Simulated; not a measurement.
# La2Si4Co4, PBE: a self-consistent calculation at fixed positions

Program: an electronic-structure code (development build), plane waves with its own PAW datasets. The cell is strained, with displaced atoms. It was generated, and needn't be a real material.

## Input

Lengths are in Å, energies in eV and positions fractional. Keys for the starting density, mixing and convergence are left out.

```yaml
crystal:
  lattice:
    - [0.011098, 8.256492, 0.000634]
    - [4.140114, 0.005549, 0.000699]
    - [2.071955, 2.0665, -5.171233]
  atoms:
    - { symbol: La, position: [0.994726, 0.031757, 0.008118] }
    - { symbol: La, position: [0.495415, 0.991388, 0.995262] }
    - { symbol: Si, position: [0.184937, 0.409119, 0.246589] }
    - { symbol: Si, position: [0.706741, 0.404134, 0.222402] }
    - { symbol: Si, position: [0.32331, 0.624165, 0.753754] }
    - { symbol: Si, position: [0.813307, 0.622992, 0.773419] }
    - { symbol: Co, position: [0.367773, 0.272685, 0.503919] }
    - { symbol: Co, position: [0.891826, 0.234525, 0.476282] }
    - { symbol: Co, position: [0.120448, 0.772402, 0.495879] }
    - { symbol: Co, position: [0.610707, 0.732493, 0.503314] }
kpoints:
  mp_grid: { grid: [3, 5, 4], shift: [0.5, 0.5, 0.5] }
magnetization:
  spin_polarized: false
scf:
  occupations: { method: fermi_dirac }
  lower_state_search: "off"
hamiltonian:
  pseudopotentials: { kind: paw }
  xc: pbe
basis:
  ecutwfc: 420
```

## Result

- Free energy: -35553.2870 eV per cell, -3555.3287 eV per atom (its zero depends on the PAW datasets)
- Energy extrapolated to zero smearing: -35553.1425 eV per cell
- Valence electrons: 106
- k-points at the start of the run: 30
- Spin: not polarised

Electrons near each atom are the smooth valence density's integral over a sphere (radii in Å: La 1.40, Si 1.40, Co 1.39). The spheres may overlap, only waves up to 11 Å⁻¹ are summed, and the values aren't ionic charges.

| Atom | Electrons |
|---|---|
| La 1 | 8.25 |
| La 2 | 8.24 |
| Si 3 | 3.58 |
| Si 4 | 3.52 |
| Si 5 | 3.56 |
| Si 6 | 3.51 |
| Co 7 | 16.60 |
| Co 8 | 16.67 |
| Co 9 | 16.64 |
| Co 10 | 16.63 |

Long-wave Fourier components of the smooth valence density, as its integral over the cell times exp(-iG·r), in electrons:

| h k l | d, Å | Re | Im |
|---|---|---|---|
| 1 0 0 | 7.669 | 1.26 | -2.23 |
| 1 0 1 | 5.292 | 0.49 | -0.47 |
| 0 0 1 | 5.172 | -44.8 | -2.12 |
| 0 1 0 | 3.844 | 5.35 | -0.29 |
| 0 1 1 | 3.843 | 4.64 | -0.96 |
| 2 0 0 | 3.834 | 11.2 | 1.10 |
| 2 0 1 | 3.834 | 2.44 | 0.91 |
| 1 0 -1 | 3.699 | -1.89 | 5.93 |
| 1 1 1 | 3.647 | -5.35 | -1.97 |
| 1 -1 0 | 3.639 | 5.49 | 3.56 |
| 1 1 0 | 3.264 | 3.81 | -3.38 |
| 1 -1 -1 | 3.258 | -7.20 | -2.73 |
| 2 1 1 | 2.927 | -37.9 | -3.02 |
| 2 -1 0 | 2.919 | -37.2 | -1.41 |

This state isn't known to be the ground state.
